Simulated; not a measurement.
# NiO4In2P, r2SCAN: a self-consistent calculation at fixed positions

Program: an electronic-structure code (development build), plane waves with its own PAW datasets. The cell is a crystal's, with a point defect. It was generated, and needn't be a real material.

## Input

Lengths are in Å, energies in eV and positions fractional. Keys for the starting density, mixing and convergence are left out.

```yaml
crystal:
  lattice:
    - [0.086395, 4.044656, 0.034043]
    - [3.983379, 0.086395, -0.051271]
    - [2.113147, 2.013562, -6.130195]
  atoms:
    - { symbol: Ni, position: [0.008476, 0.99719, 0.999091] }
    - { symbol: O, position: [0.504602, 0.989616, 0.997388] }
    - { symbol: O, position: [0.001699, 0.503405, 0.999994] }
    - { symbol: In, position: [0.347916, 0.349964, 0.294103] }
    - { symbol: In, position: [0.651542, 0.638238, 0.709761] }
    - { symbol: O, position: [0.759781, 0.251169, 0.498851] }
    - { symbol: O, position: [0.237119, 0.743562, 0.50434] }
    - { symbol: P, position: [0.183202, 0.016163, 0.647121] }
kpoints:
  mp_grid: { grid: [5, 5, 3], shift: [0.5, 0.5, 0.5] }
magnetization:
  spin_polarized: false
scf:
  occupations: { method: fermi_dirac }
  lower_state_search: "off"
hamiltonian:
  pseudopotentials: { kind: paw }
  xc: r2scan
basis:
  ecutwfc: 500
```

## Result

- Free energy: -20094.8415 eV per cell, -2511.8552 eV per atom (its zero depends on the PAW datasets)
- Energy extrapolated to zero smearing: -20094.7808 eV per cell
- Valence electrons: 73
- k-points at the start of the run: 38
- Spin: not polarised

Electrons near each atom are the smooth valence density's integral over a sphere (radii in Å: Ni 1.38, O 0.95, In 1.40, P 1.39). The spheres may overlap, only waves up to 11 Å⁻¹ are summed, and the values aren't ionic charges.

| Atom | Electrons |
|---|---|
| Ni 1 | 17.91 |
| O 2 | 5.57 |
| O 3 | 5.59 |
| In 4 | 11.41 |
| In 5 | 11.44 |
| O 6 | 5.61 |
| O 7 | 5.85 |
| P 8 | 5.80 |

Long-wave Fourier components of the smooth valence density, as its integral over the cell times exp(-iG·r), in electrons:

| h k l | d, Å | Re | Im |
|---|---|---|---|
| 0 0 1 | 6.119 | 8.62 | 3.47 |
| 1 0 0 | 3.858 | 6.24 | -3.10 |
| 1 0 1 | 3.817 | 4.24 | 1.62 |
| 0 1 1 | 3.814 | 2.96 | 2.98 |
| 0 1 0 | 3.756 | 6.18 | -0.06 |
| 0 0 2 | 3.060 | 18.1 | -1.15 |
| 1 1 1 | 2.899 | 11.4 | 1.02 |
| 1 0 -1 | 2.897 | 24.6 | -0.02 |
| 0 1 2 | 2.887 | 26.1 | -0.44 |
| 1 0 2 | 2.846 | 25.1 | -1.09 |
| 0 1 -1 | 2.812 | 25.6 | 0.03 |
| 1 -1 0 | 2.776 | 10.8 | -2.19 |
| 1 1 2 | 2.626 | 8.23 | -0.31 |
| 1 1 0 | 2.614 | 9.09 | -1.67 |

This state isn't known to be the ground state.
